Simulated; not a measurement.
# N2Ti2I2, a composed functional: a self-consistent calculation at fixed positions

Program: an electronic-structure code (development build), plane waves with its own PAW datasets. The cell is strained, with displaced atoms. It was generated, and needn't be a real material.

## Input

Lengths are in Å, energies in eV and positions fractional. Keys for the starting density, mixing and convergence are left out.

```yaml
crystal:
  lattice:
    - [3.846851, -0.013998, 0.002928]
    - [-0.012485, 3.423954, -0.007527]
    - [0.006653, -0.019176, 8.694665]
  atoms:
    - { symbol: "N", position: [0.992902, 0.975504, 0.976398], spin: 0.0 }
    - { symbol: "N", position: [0.503117, 0.479504, 0.003787], spin: 0.0 }
    - { symbol: Ti, position: [0.006607, 0.480647, 0.083526], spin: 1.0 }
    - { symbol: Ti, position: [0.514505, 0.0121, 0.915884], spin: 1.0 }
    - { symbol: I, position: [0.014808, 0.998008, 0.319978], spin: 0.0 }
    - { symbol: I, position: [0.503331, 0.474979, 0.67614], spin: 0.0 }
kpoints:
  mp_grid: { grid: [3, 3, 1], shift: [0, 0, 0] }
magnetization:
  spin_polarized: true
scf:
  occupations: { method: fermi_dirac }
hamiltonian:
  pseudopotentials: { kind: paw }
  xc: { exchange: pbesol, correlation: pbesol, exx: { coeff: 0.108 } }
basis:
  ecutwfc: 420
```

## Result

The hybrid ran on the mesh above. Its free energy and density were then corrected to a 5×5×2 mesh, by adding the change that a PBEsol run showed between the two meshes.

- Free energy: -20606.3799 eV per cell, -3434.3966 eV per atom (its zero depends on the PAW datasets)
- Valence electrons: 68
- k-points at the start of the run: 5
- Spin: collinear, with every site's spin moment under 0.01 μB

Electrons near each atom are the smooth valence density's integral over a sphere (radii in Å: N 1.02, Ti 1.40, I 1.40). The spheres may overlap, only waves up to 11 Å⁻¹ are summed, and the values aren't ionic charges.

| Atom | Electrons |
|---|---|
| N 1 | 5.09 |
| N 2 | 5.16 |
| Ti 3 | 11.71 |
| Ti 4 | 12.15 |
| I 5 | 15.21 |
| I 6 | 15.22 |

Long-wave Fourier components of the smooth valence density, as its integral over the cell times exp(-iG·r), in electrons:

| h k l | d, Å | Re | Im |
|---|---|---|---|
| 0 0 1 | 8.695 | 14.9 | 0.51 |
| 0 0 2 | 4.347 | 1.15 | 0.66 |
| 1 0 0 | 3.847 | -0.05 | -0.18 |
| 1 0 1 | 3.520 | -1.49 | -27.0 |
| 1 0 -1 | 3.516 | 2.00 | 28.9 |
| 0 1 0 | 3.424 | 0.19 | -3.13 |
| 0 1 -1 | 3.191 | -1.18 | 10.4 |
| 0 1 1 | 3.181 | 1.52 | -11.4 |
| 0 0 3 | 2.898 | 25.5 | 1.94 |
| 1 0 2 | 2.883 | -0.46 | 5.08 |
| 1 0 -2 | 2.879 | -0.47 | -3.37 |
| 0 1 -2 | 2.696 | 1.07 | -26.6 |
| 0 1 2 | 2.684 | -2.24 | 26.8 |
| 1 -1 0 | 2.567 | 10.7 | -2.14 |

This state isn't known to be the ground state.
